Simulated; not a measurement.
# Co5ReBr6, a composed functional: a self-consistent calculation at fixed positions

Program: an electronic-structure code (development build), plane waves with its own PAW datasets. The cell is a known structure type with other elements put in, at an estimated volume. It was generated, and needn't be a real material.

## Input

Lengths are in Å, energies in eV and positions fractional. Keys for the starting density, mixing and convergence are left out.

```yaml
crystal:
  lattice:
    - [3.298432, 5.063546, 0.0]
    - [3.298432, -5.063546, 0.0]
    - [2.331792, 0.0, -6.071349]
  atoms:
    - { symbol: Co, position: [0.6667, 0.3333, 0.0] }
    - { symbol: Co, position: [0.3333, 0.6667, 0.0] }
    - { symbol: Co, position: [0.8263, 0.1737, 0.5] }
    - { symbol: Co, position: [0.1737, 0.8263, 0.5] }
    - { symbol: Co, position: [0.5, 0.5, 0.5] }
    - { symbol: Re, position: [0.0, 0.0, 0.0] }
    - { symbol: Br, position: [0.6552, 0.9306, 0.2129] }
    - { symbol: Br, position: [0.0694, 0.3448, 0.7871] }
    - { symbol: Br, position: [0.3448, 0.0694, 0.7871] }
    - { symbol: Br, position: [0.9306, 0.6552, 0.2129] }
    - { symbol: Br, position: [0.7974, 0.7974, 0.7994] }
    - { symbol: Br, position: [0.2026, 0.2026, 0.2006] }
kpoints:
  mp_grid: { grid: [4, 4, 3], shift: [0.5, 0.5, 0.0] }
magnetization:
  spin_polarized: false
scf:
  occupations: { method: fermi_dirac }
  lower_state_search: "off"
hamiltonian:
  pseudopotentials: { kind: paw }
  xc: { exchange: r2scan, correlation: pbesol }
basis:
  ecutwfc: 500
```

## Result

- Free energy: -53344.1508 eV per cell, -4445.3459 eV per atom (its zero depends on the PAW datasets)
- Energy extrapolated to zero smearing: -53343.7983 eV per cell
- Valence electrons: 142
- k-points at the start of the run: 16
- Spin: not polarised

Electrons near each atom are the smooth valence density's integral over a sphere (radii in Å: Co 1.39, Re 1.40, Br 1.40). The spheres may overlap, only waves up to 11 Å⁻¹ are summed, and the values aren't ionic charges.

| Atom | Electrons |
|---|---|
| Co 1 | 16.39 |
| Co 2 | 16.39 |
| Co 3 | 16.18 |
| Co 4 | 16.18 |
| Co 5 | 16.31 |
| Re 6 | 16.23 |
| Br 7 | 6.87 |
| Br 8 | 6.87 |
| Br 9 | 6.87 |
| Br 10 | 6.87 |
| Br 11 | 6.73 |
| Br 12 | 6.73 |

Long-wave Fourier components of the smooth valence density, as its integral over the cell times exp(-iG·r), in electrons:

| h k l | d, Å | Re | Im |
|---|---|---|---|
| 0 0 1 | 6.071 | 5.78 | 0.00 |
| 0 1 0 | 5.262 | 2.43 | 0.00 |
| 1 0 0 | 5.262 | 2.43 | 0.00 |
| 1 -1 0 | 5.064 | 1.63 | 0.00 |
| 0 1 1 | 4.764 | 2.61 | 0.00 |
| 1 0 1 | 4.764 | 2.61 | 0.00 |
| 1 -1 1 | 3.889 | 0.31 | 0.00 |
| 1 -1 -1 | 3.889 | 0.31 | 0.00 |
| 0 1 -1 | 3.483 | -3.71 | 0.00 |
| 1 0 -1 | 3.483 | -3.71 | 0.00 |
| 1 1 1 | 3.257 | -5.05 | 0.00 |
| 1 1 0 | 3.079 | 57.7 | 0.00 |
| 0 1 2 | 3.067 | -8.23 | 0.00 |
| 1 0 2 | 3.067 | -8.23 | 0.00 |

This state isn't known to be the ground state.
